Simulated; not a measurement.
# Cs2MoCl5Br, PBE: a self-consistent calculation at fixed positions

Program: an electronic-structure code (development build), plane waves with its own PAW datasets. The cell is a crystal's, with a point defect. It was generated, and needn't be a real material.

## Input

Lengths are in Å, energies in eV and positions fractional. Keys for the starting density, mixing and convergence are left out.

```yaml
crystal:
  lattice:
    - [0.00729, 5.282894, 5.336318]
    - [5.286582, 0.019801, 5.323807]
    - [5.284115, 5.267915, 0.022268]
  atoms:
    - { symbol: Cs, position: [0.253925, 0.238193, 0.263215] }
    - { symbol: Cs, position: [0.756811, 0.747267, 0.755858] }
    - { symbol: Mo, position: [0.009453, 0.004442, 0.986292] }
    - { symbol: Cl, position: [0.225535, 0.768557, 0.233219] }
    - { symbol: Cl, position: [0.232931, 0.766534, 0.765061] }
    - { symbol: Cl, position: [0.782193, 0.24165, 0.756662] }
    - { symbol: Br, position: [0.753103, 0.230946, 0.231258] }
    - { symbol: Cl, position: [0.249915, 0.228813, 0.738995] }
    - { symbol: Cl, position: [0.778214, 0.780683, 0.201243] }
kpoints:
  mp_grid: { grid: [3, 3, 3], shift: [0.0, 0.0, 0.5] }
magnetization:
  spin_polarized: false
scf:
  occupations: { method: fermi_dirac }
  lower_state_search: "off"
hamiltonian:
  pseudopotentials: { kind: paw }
  xc: pbe
basis:
  ecutwfc: 420
```

## Result

- Free energy: -24490.5630 eV per cell, -2721.1737 eV per atom (its zero depends on the PAW datasets)
- Energy extrapolated to zero smearing: -24490.3882 eV per cell
- Valence electrons: 74
- k-points at the start of the run: 14
- Spin: not polarised

Electrons near each atom are the smooth valence density's integral over a sphere (radii in Å: Cs 1.40, Mo 1.40, Cl 1.28, Br 1.40). The spheres may overlap, only waves up to 11 Å⁻¹ are summed, and the values aren't ionic charges.

| Atom | Electrons |
|---|---|
| Cs 1 | 6.68 |
| Cs 2 | 6.68 |
| Mo 3 | 12.45 |
| Cl 4 | 6.21 |
| Cl 5 | 6.21 |
| Cl 6 | 6.22 |
| Br 7 | 6.12 |
| Cl 8 | 6.20 |
| Cl 9 | 6.22 |

Long-wave Fourier components of the smooth valence density, as its integral over the cell times exp(-iG·r), in electrons:

| h k l | d, Å | Re | Im |
|---|---|---|---|
| 1 1 1 | 6.126 | 16.9 | 0.47 |
| 1 0 0 | 6.114 | 15.7 | -1.11 |
| 0 1 0 | 6.095 | 16.3 | -0.09 |
| 0 0 1 | 6.091 | 14.8 | 1.63 |
| 1 1 0 | 5.319 | 10.3 | 0.10 |
| 0 1 1 | 5.282 | 10.8 | 2.45 |
| 1 0 1 | 5.265 | 10.3 | 3.06 |
| 2 1 1 | 3.754 | 8.78 | 0.18 |
| 1 2 1 | 3.751 | 9.88 | -1.60 |
| 1 0 -1 | 3.744 | 9.68 | 0.48 |
| 1 1 2 | 3.731 | 9.36 | 1.59 |
| 0 1 -1 | 3.730 | 8.63 | 2.28 |
| 1 -1 0 | 3.727 | 9.55 | -1.93 |
| 2 2 1 | 3.210 | 8.79 | 0.03 |

This state isn't known to be the ground state.
